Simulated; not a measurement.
# CdMgC2Te6, r2SCAN: a self-consistent calculation at fixed positions

Program: an electronic-structure code (development build), plane waves with its own PAW datasets. The cell is a known structure type with other elements put in, at an estimated volume. It was generated, and needn't be a real material.

## Input

Lengths are in Å, energies in eV and positions fractional. Keys for the starting density, mixing and convergence are left out.

```yaml
crystal:
  lattice:
    - [3.261367, 5.648849, 0.0]
    - [-3.261367, 5.648849, 0.0]
    - [0.0, -3.765899, 7.118983]
  atoms:
    - { symbol: Cd, position: [0.0, 0.0, 0.0] }
    - { symbol: Mg, position: [0.5, 0.5, 0.5] }
    - { symbol: C, position: [0.2435, 0.2435, 0.7305] }
    - { symbol: C, position: [0.7565, 0.7565, 0.2695] }
    - { symbol: Te, position: [0.7618, 0.7662, 0.8367] }
    - { symbol: Te, position: [0.3087, 0.7618, 0.8367] }
    - { symbol: Te, position: [0.7662, 0.3087, 0.8367] }
    - { symbol: Te, position: [0.2382, 0.2338, 0.1633] }
    - { symbol: Te, position: [0.6913, 0.2382, 0.1633] }
    - { symbol: Te, position: [0.2338, 0.6913, 0.1633] }
kpoints:
  mp_grid: { grid: [4, 4, 3], shift: [0.0, 0.0, 0.5] }
magnetization:
  spin_polarized: false
scf:
  occupations: { method: fermi_dirac }
  lower_state_search: "off"
hamiltonian:
  pseudopotentials: { kind: paw }
  xc: r2scan
basis:
  ecutwfc: 500
```

## Result

- Free energy: -52641.0143 eV per cell, -5264.1014 eV per atom (its zero depends on the PAW datasets)
- Energy extrapolated to zero smearing: -52640.7971 eV per cell
- Valence electrons: 134
- k-points at the start of the run: 26
- Spin: not polarised

Electrons near each atom are the smooth valence density's integral over a sphere (radii in Å: Cd 1.40, Mg 1.40, C 1.06, Te 1.40). The spheres may overlap, only waves up to 11 Å⁻¹ are summed, and the values aren't ionic charges.

| Atom | Electrons |
|---|---|
| Cd 1 | 20.30 |
| Mg 2 | 8.81 |
| C 3 | 2.93 |
| C 4 | 2.93 |
| Te 5 | 14.28 |
| Te 6 | 14.28 |
| Te 7 | 14.28 |
| Te 8 | 14.28 |
| Te 9 | 14.28 |
| Te 10 | 14.28 |

Long-wave Fourier components of the smooth valence density, as its integral over the cell times exp(-iG·r), in electrons:

| h k l | d, Å | Re | Im |
|---|---|---|---|
| 0 0 1 | 7.119 | 52.7 | 0.00 |
| 1 1 -1 | 5.461 | 4.16 | 0.00 |
| 0 1 0 | 5.461 | 4.16 | 0.00 |
| 1 0 0 | 5.461 | 4.16 | 0.00 |
| 0 1 -1 | 4.993 | 39.6 | 0.00 |
| 1 0 -1 | 4.993 | 39.6 | 0.00 |
| 1 1 0 | 4.993 | 39.6 | 0.00 |
| 0 1 1 | 3.880 | 5.96 | 0.00 |
| 1 0 1 | 3.880 | 5.96 | 0.00 |
| 1 1 -2 | 3.880 | 5.96 | 0.00 |
| 0 0 2 | 3.559 | -12.3 | 0.00 |
| 0 1 -2 | 3.407 | 29.3 | 0.00 |
| 1 0 -2 | 3.407 | 29.3 | 0.00 |
| 1 1 1 | 3.407 | 29.3 | 0.00 |

This state isn't known to be the ground state.
